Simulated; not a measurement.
# F6Cr2K2, r2SCAN: a self-consistent calculation at fixed positions

Program: an electronic-structure code (development build), plane waves with its own PAW datasets. The cell is a slab in vacuum. It was generated, and needn't be a real material.

## Input

Lengths are in Å, energies in eV and positions fractional. Keys for the starting density, mixing and convergence are left out.

```yaml
crystal:
  lattice:
    - [5.805572, 0.0, 0.0]
    - [-0.213294, -5.873787, 0.0]
    - [0.0, 0.0, 19.6379674]
  atoms:
    - { symbol: F, position: [0.08777, 0.082639, 0.4335585] }
    - { symbol: F, position: [0.675645, 0.657286, 0.44517571] }
    - { symbol: F, position: [0.846657, 0.352569, 0.55315621] }
    - { symbol: F, position: [0.329077, 0.868939, 0.5485218] }
    - { symbol: F, position: [0.36321, 0.393797, 0.53863045] }
    - { symbol: F, position: [0.847546, 0.881507, 0.56301135] }
    - { symbol: Cr, position: [0.574158, 0.643739, 0.55627201], spin: 3.0 }
    - { symbol: K, position: [0.588691, 0.164749, 0.43283502] }
    - { symbol: K, position: [0.110604, 0.647632, 0.4427857] }
    - { symbol: Cr, position: [0.073854, 0.155441, 0.56716498], spin: 3.0 }
kpoints:
  mp_grid: { grid: [3, 3, 1], shift: [0.5, 0.0, 0.0] }
magnetization:
  spin_polarized: true
scf:
  occupations: { method: fermi_dirac, width: 0.0212 }
hamiltonian:
  pseudopotentials: { kind: paw }
  xc: r2scan
efield:
  axis: 3
  dipole_correction: true
  amplitude: -0.008
basis:
  ecutwfc: 500
```

## Result

- Free energy: -14717.1240 eV per cell, -1471.7124 eV per atom (its zero depends on the PAW datasets)
- Energy extrapolated to zero smearing: -14717.1240 eV per cell
- Valence electrons: 88
- k-points at the start of the run: 5
- Spin: collinear
- Total spin moment of the cell: about 8.0 μB

Electrons near each atom are the smooth valence density's integral over a sphere (radii in Å: F 0.96, Cr 1.40, K 1.40). The spheres may overlap, only waves up to 11 Å⁻¹ are summed, and the values aren't ionic charges. The spin moments are the program's own, from other spheres that don't overlap.

| Atom | Electrons | Spin moment, μB |
|---|---|---|
| F 1 | 6.68 | 0.02 |
| F 2 | 6.70 | 0.04 |
| F 3 | 6.77 | 0.02 |
| F 4 | 6.72 | 0.01 |
| F 5 | 6.75 | 0.01 |
| F 6 | 6.73 | 0.01 |
| Cr 7 | 13.16 | 2.98 |
| K 8 | 7.79 | 0.00 |
| K 9 | 7.83 | 0.00 |
| Cr 10 | 13.19 | 2.86 |

Long-wave Fourier components of the smooth valence density, as its integral over the cell times exp(-iG·r), in electrons:

| h k l | d, Å | Re | Im |
|---|---|---|---|
| 0 0 1 | 19.638 | -81.4 | 7.29 |
| 0 0 2 | 9.819 | 62.9 | -13.6 |
| 0 0 3 | 6.546 | -36.8 | 18.0 |
| 0 1 0 | 5.874 | 1.08 | 1.39 |
| 1 0 0 | 5.802 | 2.35 | 1.74 |
| 0 1 1 | 5.628 | -0.04 | -1.91 |
| 0 1 -1 | 5.628 | -0.73 | -1.34 |
| 1 0 1 | 5.564 | -1.75 | -0.88 |
| 1 0 -1 | 5.564 | -1.60 | -2.05 |
| 0 1 2 | 5.041 | -2.18 | 2.79 |
| 0 1 -2 | 5.041 | -0.72 | 1.64 |
| 1 0 2 | 4.995 | -0.09 | -0.03 |
| 1 0 -2 | 4.995 | -0.20 | 1.43 |
| 0 0 4 | 4.910 | 8.50 | -20.3 |

This state isn't known to be the ground state.
